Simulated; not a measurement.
# S6PdTa2, a composed functional: a self-consistent calculation at fixed positions

Program: an electronic-structure code (development build), plane waves with its own PAW datasets. The cell is a slab in vacuum. It was generated, and needn't be a real material.

## Input

Lengths are in Å, energies in eV and positions fractional. Keys for the starting density, mixing and convergence are left out.

```yaml
crystal:
  lattice:
    - [3.409648, 0.0, 0.0]
    - [1.671984, -9.44443, 0.0]
    - [0.0, 0.0, 17.928]
  atoms:
    - { symbol: S, position: [0.741704, 0.682922, 0.238503] }
    - { symbol: S, position: [0.973599, 0.217537, 0.056326] }
    - { symbol: Pd, position: [0.517425, 0.898063, 0.31736] }
    - { symbol: S, position: [0.483633, 0.032259, 0.225216] }
    - { symbol: S, position: [0.154214, 0.866823, 0.100897] }
    - { symbol: Ta, position: [0.962471, 0.16954, 0.308925] }
    - { symbol: Ta, position: [0.598697, 0.712192, 0.021171] }
    - { symbol: S, position: [0.222749, 0.517234, 0.071306] }
    - { symbol: S, position: [0.297851, 0.349567, 0.248411] }
kpoints:
  mp_grid: { grid: [5, 2, 1], shift: [0.5, 0.0, 0.0] }
magnetization:
  spin_polarized: false
scf:
  occupations: { method: fermi_dirac, width: 0.0187 }
  lower_state_search: "off"
hamiltonian:
  pseudopotentials: { kind: paw }
  xc: { exchange: { slater: 0.47, b88: 0.53 }, correlation: pbe }
basis:
  ecutwfc: 420
```

## Result

- Free energy: -31760.8355 eV per cell, -3528.9817 eV per atom (its zero depends on the PAW datasets)
- Energy extrapolated to zero smearing: -31760.8293 eV per cell
- Valence electrons: 80
- k-points at the start of the run: 6
- Spin: not polarised

Electrons near each atom are the smooth valence density's integral over a sphere (radii in Å: S 1.32, Pd 1.40, Ta 1.40). The spheres may overlap, only waves up to 11 Å⁻¹ are summed, and the values aren't ionic charges.

| Atom | Electrons |
|---|---|
| S 1 | 4.84 |
| S 2 | 4.71 |
| Pd 3 | 17.33 |
| S 4 | 5.44 |
| S 5 | 5.07 |
| Ta 6 | 10.86 |
| Ta 7 | 10.81 |
| S 8 | 5.00 |
| S 9 | 5.06 |

Long-wave Fourier components of the smooth valence density, as its integral over the cell times exp(-iG·r), in electrons:

| h k l | d, Å | Re | Im |
|---|---|---|---|
| 0 0 1 | 17.928 | 17.7 | -55.3 |
| 0 1 0 | 9.444 | 15.9 | 9.99 |
| 0 0 2 | 8.964 | -15.6 | 1.86 |
| 0 1 1 | 8.356 | -8.98 | -7.74 |
| 0 1 -1 | 8.356 | -12.1 | 26.7 |
| 0 1 2 | 6.502 | -12.9 | 21.8 |
| 0 1 -2 | 6.502 | -19.0 | -3.94 |
| 0 0 3 | 5.976 | 33.0 | 5.73 |
| 0 1 3 | 5.050 | 16.1 | 13.1 |
| 0 1 -3 | 5.050 | 5.45 | -0.61 |
| 0 2 0 | 4.722 | -9.42 | 2.61 |
| 0 2 1 | 4.566 | -2.59 | -4.68 |
| 0 2 -1 | 4.566 | -13.8 | -8.50 |
| 0 0 4 | 4.482 | 14.8 | -35.2 |

This state isn't known to be the ground state.
